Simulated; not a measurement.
# Re2O4, r2SCAN +U with spin-orbit coupling: a self-consistent calculation at fixed positions

Program: an electronic-structure code (development build), plane waves with its own PAW datasets. The cell is a known structure type with other elements put in, at an estimated volume. It was generated, and needn't be a real material.

## Input

Lengths are in Å, energies in eV and positions fractional. Keys for the starting density, mixing and convergence are left out.

```yaml
crystal:
  lattice:
    - [4.75559614, 0.0, 0.0]
    - [0.0, 4.75559614, 0.0]
    - [0.0, 0.0, 3.1260991]
  atoms:
    - { symbol: Re, position: [0.0, 0.0, 0.0] }
    - { symbol: Re, position: [0.5, 0.5, 0.5] }
    - { symbol: O, position: [0.304, 0.304, 0.0] }
    - { symbol: O, position: [0.696, 0.696, 0.0] }
    - { symbol: O, position: [0.804, 0.196, 0.5] }
    - { symbol: O, position: [0.196, 0.804, 0.5] }
kpoints:
  mp_grid: { grid: [4, 4, 6], shift: [0.0, 0.0, 0.5] }
magnetization:
  noncollinear: true
  spin_orbit: true
scf:
  occupations: { method: fermi_dirac, width: 0.0126 }
hamiltonian:
  pseudopotentials: { kind: paw_fr }
  xc: r2scan
  hubbard:
    projectors: all-electron-ortho-atomic
    sites: [{ species: Re, l: d, u_eff: 3.66 }]
basis:
  ecutwfc: 500
```

## Result

- Free energy: -23977.1083 eV per cell, -3996.1847 eV per atom (its zero depends on the PAW datasets)
- Energy extrapolated to zero smearing: -23977.1079 eV per cell
- Valence electrons: 54
- k-points at the start of the run: 48 (the crystal's symmetry wasn't imposed)
- Spin: spinor wavefunctions, with every site's spin moment under 0.01 μB

Electrons near each atom are the smooth valence density's integral over a sphere (radii in Å: Re 1.40, O 0.95). The spheres may overlap, only waves up to 11 Å⁻¹ are summed, and the values aren't ionic charges.

| Atom | Electrons |
|---|---|
| Re 1 | 13.84 |
| Re 2 | 13.79 |
| O 3 | 5.79 |
| O 4 | 5.79 |
| O 5 | 5.79 |
| O 6 | 5.79 |

Eigenvalues of the Hubbard occupation matrices (spin and orbital together):

- Re 1 5d: 0.20 0.20 0.30 0.30 0.33 0.33 0.74 0.74 0.95 0.95
- Re 2 5d: 0.21 0.21 0.32 0.32 0.35 0.35 0.62 0.62 0.97 0.97

Long-wave Fourier components of the smooth valence density, as its integral over the cell times exp(-iG·r), in electrons:

| h k l | d, Å | Re | Im |
|---|---|---|---|
| 0 1 0 | 4.756 | 0.03 | 0.00 |
| 1 0 0 | 4.756 | 0.03 | 0.00 |
| 1 1 0 | 3.363 | 20.0 | 0.00 |
| 1 -1 0 | 3.363 | 20.0 | 0.00 |
| 0 1 1 | 2.612 | 8.49 | 0.00 |
| 0 1 -1 | 2.612 | 8.49 | 0.00 |
| 1 0 1 | 2.612 | 8.49 | 0.00 |
| 1 0 -1 | 2.612 | 8.49 | 0.00 |
| 0 2 0 | 2.378 | 0.78 | 0.00 |
| 2 0 0 | 2.378 | 0.78 | 0.00 |
| 1 1 1 | 2.290 | -12.5 | 0.00 |
| 1 1 -1 | 2.290 | -12.5 | 0.00 |
| 1 -1 1 | 2.290 | 12.6 | 0.00 |
| 1 -1 -1 | 2.290 | 12.6 | 0.00 |

A later search on this cell and these settings reached a state 456 meV per atom lower, so the state above isn't the ground state.
